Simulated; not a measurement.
# K2Cu2Se8Sm4, r2SCAN: a self-consistent calculation at fixed positions

Program: an electronic-structure code (development build), plane waves with its own PAW datasets. The cell is a known structure type with other elements put in, then strained and with its atoms displaced. It was generated, and needn't be a real material.

## Input

Lengths are in Å, energies in eV and positions fractional. Keys for the starting density, mixing and convergence are left out.

```yaml
crystal:
  lattice:
    - [4.058795, -0.007579, 0.000528]
    - [2.042357, -6.947403, 0.002705]
    - [-0.001823, 0.004927, -14.012861]
  atoms:
    - { symbol: K, position: [0.167107, 0.736852, 0.736426] }
    - { symbol: K, position: [0.912345, 0.241338, 0.239763] }
    - { symbol: Cu, position: [0.86945, 0.295006, 0.731362] }
    - { symbol: Cu, position: [0.081823, 0.696881, 0.262823] }
    - { symbol: Se, position: [0.425753, 0.159533, 0.75425] }
    - { symbol: Se, position: [0.579608, 0.845225, 0.271999] }
    - { symbol: Se, position: [0.088089, 0.007414, 0.006323] }
    - { symbol: Se, position: [0.059237, 0.97378, 0.488035] }
    - { symbol: Sm, position: [0.408746, 0.254478, 0.944469] }
    - { symbol: Sm, position: [0.616195, 0.7284, 0.440127] }
    - { symbol: Sm, position: [0.646055, 0.789596, 0.066972] }
    - { symbol: Sm, position: [0.350255, 0.26651, 0.568985] }
    - { symbol: Se, position: [0.341768, 0.48217, 0.385271] }
    - { symbol: Se, position: [0.758303, 0.521601, 0.90265] }
    - { symbol: Se, position: [0.809713, 0.541821, 0.619949] }
    - { symbol: Se, position: [0.274381, 0.486005, 0.103215] }
kpoints:
  mp_grid: { grid: [5, 3, 2], shift: [0.0, 0.5, 0.0] }
magnetization:
  spin_polarized: false
scf:
  occupations: { method: fermi_dirac }
  lower_state_search: standard
hamiltonian:
  pseudopotentials: { kind: paw }
  xc: r2scan
basis:
  ecutwfc: 500
```

## Result

- Free energy: -93206.9723 eV per cell, -5825.4358 eV per atom (its zero depends on the PAW datasets)
- Valence electrons: 248
- Spin: not polarised

Electrons near each atom are the smooth valence density's integral over a sphere (radii in Å: K 1.40, Cu 1.40, Se 1.40, Sm 1.40). The spheres may overlap, only waves up to 11 Å⁻¹ are summed, and the values aren't ionic charges.

| Atom | Electrons |
|---|---|
| K 1 | 7.88 |
| K 2 | 7.83 |
| Cu 3 | 18.88 |
| Cu 4 | 19.05 |
| Se 5 | 15.42 |
| Se 6 | 15.66 |
| Se 7 | 15.40 |
| Se 8 | 15.23 |
| Sm 9 | 13.83 |
| Sm 10 | 14.04 |
| Sm 11 | 13.79 |
| Sm 12 | 13.76 |
| Se 13 | 15.33 |
| Se 14 | 15.14 |
| Se 15 | 15.34 |
| Se 16 | 15.15 |

Long-wave Fourier components of the smooth valence density, as its integral over the cell times exp(-iG·r), in electrons:

| h k l | d, Å | Re | Im |
|---|---|---|---|
| 0 0 1 | 14.013 | -3.24 | -2.05 |
| 0 0 2 | 7.006 | 0.70 | -0.62 |
| 0 1 0 | 6.944 | -24.3 | 3.68 |
| 0 1 -1 | 6.223 | -53.9 | -4.40 |
| 0 1 1 | 6.220 | 61.2 | -10.6 |
| 0 1 -2 | 4.934 | 19.0 | 1.03 |
| 0 1 2 | 4.930 | 3.66 | 3.37 |
| 0 0 3 | 4.671 | 23.9 | -5.82 |
| 1 1 0 | 3.900 | -12.4 | -4.18 |
| 1 0 0 | 3.892 | 0.18 | -6.76 |
| 0 1 -3 | 3.877 | -1.03 | 7.31 |
| 0 1 3 | 3.874 | -10.0 | -5.76 |
| 1 1 -1 | 3.757 | -29.6 | 5.24 |
| 1 1 1 | 3.756 | 22.8 | -2.52 |

This state isn't known to be the ground state.
